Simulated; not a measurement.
# Si4Ce2Mn2, PBE: a self-consistent calculation at fixed positions

Program: an electronic-structure code (development build), plane waves with its own PAW datasets. The cell is strained, with displaced atoms. It was generated, and needn't be a real material.

## Input

Lengths are in Å, energies in eV and positions fractional. Keys for the starting density, mixing and convergence are left out.

```yaml
crystal:
  lattice:
    - [4.1234, 0.006906, 0.020964]
    - [2.046982, -8.723173, 0.093535]
    - [-0.020573, 0.038244, -3.97033]
  atoms:
    - { symbol: Si, position: [0.479371, 0.076452, 0.686775] }
    - { symbol: Si, position: [0.54331, 0.937392, 0.3096] }
    - { symbol: Ce, position: [0.041484, 0.791656, 0.740495] }
    - { symbol: Ce, position: [0.972336, 0.211481, 0.295333] }
    - { symbol: Si, position: [0.359775, 0.336625, 0.761601] }
    - { symbol: Si, position: [0.637234, 0.67137, 0.226581] }
    - { symbol: Mn, position: [0.716879, 0.49606, 0.760322] }
    - { symbol: Mn, position: [0.151162, 0.499512, 0.193918] }
kpoints:
  mp_grid: { grid: [5, 2, 5], shift: [0.0, 0.0, 0.5] }
magnetization:
  spin_polarized: false
scf:
  occupations: { method: fermi_dirac }
  lower_state_search: "off"
hamiltonian:
  pseudopotentials: { kind: paw }
  xc: pbe
basis:
  ecutwfc: 420
```

## Result

- Free energy: -23493.1501 eV per cell, -2936.6438 eV per atom (its zero depends on the PAW datasets)
- Energy extrapolated to zero smearing: -23492.9299 eV per cell
- Valence electrons: 70
- k-points at the start of the run: 26
- Spin: not polarised

Electrons near each atom are the smooth valence density's integral over a sphere (radii in Å: Si 1.40, Ce 1.40, Mn 1.40). The spheres may overlap, only waves up to 11 Å⁻¹ are summed, and the values aren't ionic charges.

| Atom | Electrons |
|---|---|
| Si 1 | 4.02 |
| Si 2 | 3.96 |
| Ce 3 | 9.41 |
| Ce 4 | 9.49 |
| Si 5 | 3.82 |
| Si 6 | 3.68 |
| Mn 7 | 14.68 |
| Mn 8 | 14.71 |

Long-wave Fourier components of the smooth valence density, as its integral over the cell times exp(-iG·r), in electrons:

| h k l | d, Å | Re | Im |
|---|---|---|---|
| 0 1 0 | 8.725 | -20.5 | -0.65 |
| 0 2 0 | 4.363 | 12.6 | 0.82 |
| 1 0 0 | 4.016 | 11.4 | 1.69 |
| 1 1 0 | 4.010 | -3.48 | -1.82 |
| 0 0 1 | 3.970 | 1.48 | 0.97 |
| 0 1 -1 | 3.640 | 0.21 | 2.17 |
| 0 1 1 | 3.587 | -13.6 | 0.80 |
| 1 -1 0 | 3.369 | -3.44 | -1.74 |
| 1 2 0 | 3.358 | -3.97 | 2.53 |
| 0 2 -1 | 2.965 | 9.89 | 0.04 |
| 0 2 1 | 2.909 | 0.11 | 0.99 |
| 0 3 0 | 2.909 | -23.6 | -0.94 |
| 1 1 -1 | 2.842 | -9.89 | -5.54 |
| 1 0 -1 | 2.831 | 15.2 | 5.23 |

This state isn't known to be the ground state.
